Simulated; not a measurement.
# Mg4Li4N4, PBE: a self-consistent calculation at fixed positions

Program: an electronic-structure code (development build), plane waves with its own PAW datasets. The cell is a crystal's, with a point defect. It was generated, and needn't be a real material.

## Input

Lengths are in Å, energies in eV and positions fractional. Keys for the starting density, mixing and convergence are left out.

```yaml
crystal:
  lattice:
    - [7.29504, -0.012038, -0.076983]
    - [-0.005897, 3.389811, -0.030551]
    - [-0.053923, -0.043682, 5.35445]
  atoms:
    - { symbol: Mg, position: [0.120809, 0.241773, 0.02857] }
    - { symbol: Mg, position: [0.363332, 0.744875, 0.51333] }
    - { symbol: Mg, position: [0.639382, 0.261778, 0.487103] }
    - { symbol: Mg, position: [0.847639, 0.757626, 0.964154] }
    - { symbol: Li, position: [0.081989, 0.26638, 0.501678] }
    - { symbol: Li, position: [0.425598, 0.730823, 0.016165] }
    - { symbol: Li, position: [0.611703, 0.252876, 0.976365] }
    - { symbol: "N", position: [0.919323, 0.734148, 0.473701] }
    - { symbol: "N", position: [0.389969, 0.242299, 0.270492] }
    - { symbol: "N", position: [0.132088, 0.762907, 0.764977] }
    - { symbol: Li, position: [0.875322, 0.246415, 0.221171] }
    - { symbol: "N", position: [0.620509, 0.74074, 0.716375] }
kpoints:
  mp_grid: { grid: [3, 5, 4], shift: [0.0, 0.5, 0.5] }
magnetization:
  spin_polarized: false
scf:
  occupations: { method: methfessel_paxton, width: 0.0157 }
hamiltonian:
  pseudopotentials: { kind: paw }
  xc: pbe
total_charge: -2
basis:
  ecutwfc: 420
```

## Result

- Free energy: -10033.6733 eV per cell, -836.1394 eV per atom (its zero depends on the PAW datasets)
- Energy extrapolated to zero smearing: -10033.6733 eV per cell
- Valence electrons: 74
- k-points at the start of the run: 30
- Spin: not polarised

Electrons near each atom are the smooth valence density's integral over a sphere (radii in Å: Mg 1.40, Li 1.40, N 1.02). The spheres may overlap, only waves up to 11 Å⁻¹ are summed, and the values aren't ionic charges.

| Atom | Electrons |
|---|---|
| Mg 1 | 9.48 |
| Mg 2 | 9.62 |
| Mg 3 | 9.60 |
| Mg 4 | 9.56 |
| Li 5 | 3.51 |
| Li 6 | 3.30 |
| Li 7 | 3.44 |
| N 8 | 4.60 |
| N 9 | 4.87 |
| N 10 | 4.79 |
| Li 11 | 3.88 |
| N 12 | 4.93 |

Long-wave Fourier components of the smooth valence density, as its integral over the cell times exp(-iG·r), in electrons:

| h k l | d, Å | Re | Im |
|---|---|---|---|
| 1 0 0 | 7.294 | 0.19 | 1.54 |
| 0 0 1 | 5.353 | -2.87 | 1.87 |
| 1 0 -1 | 4.359 | 15.6 | -0.58 |
| 1 0 1 | 4.274 | 11.1 | 1.01 |
| 2 0 0 | 3.647 | 0.69 | -1.02 |
| 0 1 0 | 3.389 | -0.60 | 3.50 |
| 1 -1 0 | 3.078 | 2.07 | -1.66 |
| 1 1 0 | 3.070 | -0.13 | 0.35 |
| 2 0 -1 | 3.043 | -10.7 | 0.05 |
| 2 0 1 | 2.985 | 8.10 | -3.45 |
| 0 1 -1 | 2.886 | 16.6 | -1.90 |
| 0 1 1 | 2.842 | -12.9 | -1.88 |
| 1 1 -1 | 2.691 | -14.6 | -3.11 |
| 0 0 2 | 2.676 | 23.1 | 1.16 |

This state isn't known to be the ground state.
